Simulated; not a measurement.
# SnOYb3, PBE: a self-consistent calculation at fixed positions

Program: an electronic-structure code (development build), plane waves with its own PAW datasets. The cell is strained, with displaced atoms. It was generated, and needn't be a real material.

## Input

Lengths are in Å, energies in eV and positions fractional. Keys for the starting density, mixing and convergence are left out.

```yaml
crystal:
  lattice:
    - [4.864855, 0.044777, -0.029294]
    - [0.044777, 4.738643, 0.01565]
    - [-0.029294, 0.01565, 4.939958]
  atoms:
    - { symbol: Sn, position: [0.963119, 0.98082, 0.049639] }
    - { symbol: O, position: [0.507459, 0.54544, 0.492719] }
    - { symbol: Yb, position: [0.93396, 0.547945, 0.51212] }
    - { symbol: Yb, position: [0.46533, 0.998117, 0.480707] }
    - { symbol: Yb, position: [0.491047, 0.549154, 0.007253] }
kpoints:
  mp_grid: { grid: [4, 4, 4], shift: [0.5, 0.5, 0.5] }
magnetization:
  spin_polarized: false
scf:
  occupations: { method: fermi_dirac }
  lower_state_search: "off"
hamiltonian:
  pseudopotentials: { kind: paw }
  xc: pbe
basis:
  ecutwfc: 420
```

## Result

- Free energy: -47981.1675 eV per cell, -9596.2335 eV per atom (its zero depends on the PAW datasets)
- Energy extrapolated to zero smearing: -47981.1098 eV per cell
- Valence electrons: 92
- k-points at the start of the run: 32
- Spin: not polarised

Electrons near each atom are the smooth valence density's integral over a sphere (radii in Å: Sn 1.40, O 0.95, Yb 1.40). The spheres may overlap, only waves up to 11 Å⁻¹ are summed, and the values aren't ionic charges.

| Atom | Electrons |
|---|---|
| Sn 1 | 12.35 |
| O 2 | 5.73 |
| Yb 3 | 22.28 |
| Yb 4 | 22.23 |
| Yb 5 | 22.13 |

Long-wave Fourier components of the smooth valence density, as its integral over the cell times exp(-iG·r), in electrons:

| h k l | d, Å | Re | Im |
|---|---|---|---|
| 0 0 1 | 4.940 | -14.8 | -5.60 |
| 1 0 0 | 4.864 | -15.9 | 5.54 |
| 0 1 0 | 4.738 | -12.4 | 15.2 |
| 1 0 -1 | 3.487 | -2.96 | -4.22 |
| 1 0 1 | 3.445 | -3.77 | -0.95 |
| 0 1 1 | 3.431 | -4.02 | -5.63 |
| 1 1 0 | 3.426 | -4.59 | -8.94 |
| 0 1 -1 | 3.408 | -4.60 | 4.79 |
| 1 -1 0 | 3.363 | -0.44 | -6.72 |
| 1 1 -1 | 2.820 | 48.9 | 7.78 |
| 1 1 1 | 2.810 | 49.3 | 2.93 |
| 1 -1 -1 | 2.797 | 43.9 | 21.2 |
| 1 -1 1 | 2.763 | 45.5 | 16.6 |
| 0 0 2 | 2.470 | 52.1 | -3.59 |

This state isn't known to be the ground state.
